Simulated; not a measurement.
# Co2F4, PBE +U: a self-consistent calculation at fixed positions

Program: an electronic-structure code (development build), plane waves with its own PAW datasets. The cell is a known structure type with other elements put in, at an estimated volume. It was generated, and needn't be a real material.

## Input

Lengths are in Å, energies in eV and positions fractional. Keys for the starting density, mixing and convergence are left out.

```yaml
crystal:
  lattice:
    - [4.90466024, 0.0, 0.0]
    - [0.0, 4.90466024, 0.0]
    - [0.0, 0.0, 3.22408663]
  atoms:
    - { symbol: Co, position: [0.0, 0.0, 0.0], spin: 3.0 }
    - { symbol: Co, position: [0.5, 0.5, 0.5], spin: -3.0 }
    - { symbol: F, position: [0.304, 0.304, 0.0] }
    - { symbol: F, position: [0.696, 0.696, 0.0] }
    - { symbol: F, position: [0.804, 0.196, 0.5] }
    - { symbol: F, position: [0.196, 0.804, 0.5] }
kpoints:
  mp_grid: { grid: [4, 4, 6], shift: [0.0, 0.0, 0.5] }
magnetization:
  spin_polarized: true
scf:
  occupations: { method: fermi_dirac }
hamiltonian:
  pseudopotentials: { kind: paw }
  xc: pbe
  hubbard:
    projectors: all-electron-ortho-atomic
    sites: [{ species: Co, l: d, u_eff: 2.67 }]
basis:
  ecutwfc: 420
```

## Result

- Free energy: -13484.2146 eV per cell, -2247.3691 eV per atom (its zero depends on the PAW datasets)
- Energy extrapolated to zero smearing: -13484.2146 eV per cell
- Valence electrons: 62
- k-points at the start of the run: 21
- Spin: collinear
- Total spin moment of the cell: about 0.0 μB

Electrons near each atom are the smooth valence density's integral over a sphere (radii in Å: Co 1.39, F 0.96). The spheres may overlap, only waves up to 11 Å⁻¹ are summed, and the values aren't ionic charges. The spin moments are the program's own, from other spheres that don't overlap.

| Atom | Electrons | Spin moment, μB |
|---|---|---|
| Co 1 | 16.08 | 2.63 |
| Co 2 | 16.08 | -2.63 |
| F 3 | 6.72 | -0.03 |
| F 4 | 6.72 | -0.03 |
| F 5 | 6.72 | 0.03 |
| F 6 | 6.72 | 0.03 |

Long-wave Fourier components of the smooth valence density, as its integral over the cell times exp(-iG·r), in electrons:

| h k l | d, Å | Re | Im |
|---|---|---|---|
| 1 1 0 | 3.468 | 28.9 | 0.00 |
| 1 -1 0 | 3.468 | 28.9 | 0.00 |
| 0 1 1 | 2.694 | 16.6 | 0.00 |
| 0 1 -1 | 2.694 | 16.6 | 0.00 |
| 1 0 1 | 2.694 | 16.6 | 0.00 |
| 1 0 -1 | 2.694 | 16.6 | 0.00 |
| 0 2 0 | 2.452 | 7.32 | 0.00 |
| 2 0 0 | 2.452 | 7.32 | 0.00 |
| 1 1 1 | 2.361 | -16.6 | 0.00 |
| 1 1 -1 | 2.361 | -16.6 | 0.00 |
| 1 -1 1 | 2.361 | 16.6 | 0.00 |
| 1 -1 -1 | 2.361 | 16.6 | 0.00 |
| 1 2 0 | 2.193 | 10.4 | 0.00 |
| 1 -2 0 | 2.193 | -10.4 | 0.00 |

This state isn't known to be the ground state.
